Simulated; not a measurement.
# Tl6Hg2O2, a composed functional: a self-consistent calculation at fixed positions

Program: an electronic-structure code (development build), plane waves with its own PAW datasets. The cell is a known structure type with other elements put in, at an estimated volume. It was generated, and needn't be a real material.

## Input

Lengths are in Å, energies in eV and positions fractional. Keys for the starting density, mixing and convergence are left out.

```yaml
crystal:
  lattice:
    - [3.444701, 5.966396, 0.0]
    - [-3.444701, 5.966396, 0.0]
    - [0.0, 0.0, 6.130924]
  atoms:
    - { symbol: Tl, position: [0.16078, 0.16078, 0.25] }
    - { symbol: Tl, position: [0.83922, 0.32156, 0.75] }
    - { symbol: Tl, position: [0.67844, 0.16078, 0.25] }
    - { symbol: Tl, position: [0.83922, 0.83922, 0.75] }
    - { symbol: Tl, position: [0.16078, 0.67844, 0.25] }
    - { symbol: Tl, position: [0.32156, 0.83922, 0.75] }
    - { symbol: Hg, position: [0.66667, 0.66666, 0.25] }
    - { symbol: Hg, position: [0.33333, 0.33334, 0.75] }
    - { symbol: O, position: [0.0, 0.0, 0.0] }
    - { symbol: O, position: [0.0, 0.0, 0.5] }
kpoints:
  mp_grid: { grid: [2, 2, 2], shift: [0, 0, 0] }
magnetization:
  spin_polarized: false
scf:
  occupations: { method: fermi_dirac }
hamiltonian:
  pseudopotentials: { kind: paw }
  xc: { exchange: pbe, correlation: pbe, exx: { coeff: 0.34 } }
basis:
  ecutwfc: 420
```

## Result

The hybrid ran on the mesh above. Its free energy and density were then corrected to a 3×3×3 mesh, by adding the change that a PBE run showed between the two meshes.

- Free energy: -97428.4003 eV per cell, -9742.8400 eV per atom (its zero depends on the PAW datasets)
- Valence electrons: 130
- k-points at the start of the run: 4
- Spin: not polarised

Electrons near each atom are the smooth valence density's integral over a sphere (radii in Å: Tl 1.40, Hg 1.40, O 0.95). The spheres may overlap, only waves up to 11 Å⁻¹ are summed, and the values aren't ionic charges.

| Atom | Electrons |
|---|---|
| Tl 1 | 11.22 |
| Tl 2 | 11.22 |
| Tl 3 | 11.22 |
| Tl 4 | 11.22 |
| Tl 5 | 11.22 |
| Tl 6 | 11.22 |
| Hg 7 | 18.51 |
| Hg 8 | 18.51 |
| O 9 | 5.63 |
| O 10 | 5.63 |

Long-wave Fourier components of the smooth valence density, as its integral over the cell times exp(-iG·r), in electrons:

| h k l | d, Å | Re | Im |
|---|---|---|---|
| 1 1 0 | 5.966 | 7.27 | 0.00 |
| 0 1 0 | 5.966 | 7.27 | 0.00 |
| 1 0 0 | 5.966 | 7.27 | 0.00 |
| 0 1 1 | 4.276 | 12.3 | 0.00 |
| 0 1 -1 | 4.276 | -12.3 | 0.00 |
| 1 0 1 | 4.276 | 12.3 | 0.00 |
| 1 0 -1 | 4.276 | -12.3 | 0.00 |
| 1 1 1 | 4.276 | -12.3 | 0.00 |
| 1 1 -1 | 4.276 | 12.3 | 0.00 |
| 1 2 0 | 3.445 | 22.0 | 0.00 |
| 2 1 0 | 3.445 | 22.0 | 0.00 |
| 1 -1 0 | 3.445 | 22.0 | 0.00 |
| 0 0 2 | 3.066 | -58.9 | 0.00 |
| 2 2 0 | 2.983 | -23.9 | 0.00 |

This state isn't known to be the ground state.
